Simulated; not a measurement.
# Th, PBE: a self-consistent calculation at fixed positions

Program: an electronic-structure code (development build), plane waves with its own PAW datasets. The system is an isolated atom, molecule or cluster in a periodic box.

## Input

Lengths are in Å, energies in eV and positions fractional. Keys for the starting density, mixing and convergence are left out.

```yaml
crystal:
  lattice:
    - [8.086847, 0.0, 0.0]
    - [0.0, 6.155486, 0.0]
    - [0.0, 0.0, 9.610449]
  atoms:
    - { symbol: Th, position: [0.74129, 0.781619, 0.795657] }
kpoints:
  mp_grid: { grid: [1, 1, 1], shift: [0.0, 0.0, 0.0] }
magnetization:
  spin_polarized: false
scf:
  occupations: { method: fermi_dirac }
  lower_state_search: "off"
hamiltonian:
  pseudopotentials: { kind: paw }
  xc: pbe
basis:
  ecutwfc: 420
```

## Result

- Free energy: -13228.0107 eV per cell, -13228.0107 eV per atom (its zero depends on the PAW datasets)
- Energy extrapolated to zero smearing: -13227.7444 eV per cell
- Valence electrons: 12
- k-points at the start of the run: 1
- Spin: not polarised

Electrons near each atom are the smooth valence density's integral over a sphere (radii in Å: Th 1.40). The spheres may overlap, only waves up to 11 Å⁻¹ are summed, and the values aren't ionic charges.

| Atom | Electrons |
|---|---|
| Th 1 | 8.39 |

Long-wave Fourier components of the smooth valence density, as its integral over the cell times exp(-iG·r), in electrons:

| h k l | d, Å | Re | Im |
|---|---|---|---|
| 0 0 1 | 9.610 | 2.95 | 10.0 |
| 1 0 0 | 8.087 | -0.54 | 9.81 |
| 1 0 1 | 6.188 | -8.44 | 2.00 |
| 1 0 -1 | 6.188 | 8.18 | 2.91 |
| 0 1 0 | 6.155 | 1.67 | 8.27 |
| 0 1 1 | 5.183 | -6.64 | 3.50 |
| 0 1 -1 | 5.183 | 7.48 | 0.66 |
| 1 1 0 | 4.898 | -7.07 | 1.02 |
| 1 -1 0 | 4.898 | 6.92 | 1.79 |
| 0 0 2 | 4.805 | -6.16 | 3.98 |
| 1 1 1 | 4.364 | -2.68 | -5.83 |
| 1 1 -1 | 4.364 | -0.91 | 6.35 |
| 1 -1 1 | 4.364 | 0.21 | 6.41 |
| 1 -1 -1 | 4.364 | 3.30 | -5.50 |

This state isn't known to be the ground state.
